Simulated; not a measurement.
# Cu2La2Se2O2, r2SCAN +U: a self-consistent calculation at fixed positions

Program: an electronic-structure code (development build), plane waves with its own PAW datasets. The cell is strained, with displaced atoms. It was generated, and needn't be a real material.

## Input

Lengths are in Å, energies in eV and positions fractional. Keys for the starting density, mixing and convergence are left out.

```yaml
crystal:
  lattice:
    - [4.104741, -0.12797, -0.092513]
    - [-0.12797, 4.07327, -0.093283]
    - [-0.200112, -0.201779, 8.456676]
  atoms:
    - { symbol: Cu, position: [0.255643, 0.747089, 0.497627] }
    - { symbol: Cu, position: [0.754847, 0.27093, 0.491675] }
    - { symbol: La, position: [0.262331, 0.225317, 0.138579] }
    - { symbol: La, position: [0.752138, 0.763547, 0.864064] }
    - { symbol: Se, position: [0.247351, 0.256192, 0.674802] }
    - { symbol: Se, position: [0.763147, 0.740402, 0.322377] }
    - { symbol: O, position: [0.242771, 0.761037, 0.990397] }
    - { symbol: O, position: [0.735286, 0.251071, 0.996438] }
kpoints:
  mp_grid: { grid: [5, 5, 2], shift: [0.0, 0.0, 0.5] }
magnetization:
  spin_polarized: true
scf:
  occupations: { method: fermi_dirac, width: 0.0826 }
hamiltonian:
  pseudopotentials: { kind: paw }
  xc: r2scan
  hubbard:
    projectors: atomic
    sites: [{ species: Cu, l: d, u: 2.02, j: 0.83 }]
basis:
  ecutwfc: 500
```

## Result

- Free energy: -37897.1323 eV per cell, -4737.1415 eV per atom (its zero depends on the PAW datasets)
- Energy extrapolated to zero smearing: -37897.1323 eV per cell
- Valence electrons: 104
- k-points at the start of the run: 25
- Spin: collinear, with every site's spin moment under 0.01 μB

Electrons near each atom are the smooth valence density's integral over a sphere (radii in Å: Cu 1.40, La 1.40, Se 1.40, O 0.95). The spheres may overlap, only waves up to 11 Å⁻¹ are summed, and the values aren't ionic charges.

| Atom | Electrons |
|---|---|
| Cu 1 | 18.52 |
| Cu 2 | 18.53 |
| La 3 | 8.30 |
| La 4 | 8.35 |
| Se 5 | 15.22 |
| Se 6 | 15.25 |
| O 7 | 5.79 |
| O 8 | 5.77 |

Long-wave Fourier components of the smooth valence density, as its integral over the cell times exp(-iG·r), in electrons:

| h k l | d, Å | Re | Im |
|---|---|---|---|
| 0 0 1 | 8.443 | -26.1 | -0.94 |
| 0 0 2 | 4.221 | 25.9 | 2.86 |
| 1 0 0 | 4.095 | 0.55 | -0.03 |
| 0 1 0 | 4.064 | -1.94 | 0.16 |
| 1 0 -1 | 3.757 | -15.5 | 0.70 |
| 0 1 -1 | 3.734 | -8.95 | 0.06 |
| 1 0 1 | 3.616 | 13.6 | -0.05 |
| 0 1 1 | 3.594 | 17.0 | 0.23 |
| 1 0 -2 | 3.013 | 25.4 | -1.18 |
| 0 1 -2 | 3.002 | 23.3 | 0.59 |
| 1 -1 0 | 2.982 | -8.65 | -3.25 |
| 1 0 2 | 2.871 | -25.9 | 0.69 |
| 0 1 2 | 2.858 | -24.7 | -0.61 |
| 0 0 3 | 2.814 | -5.10 | -1.08 |

This state isn't known to be the ground state.
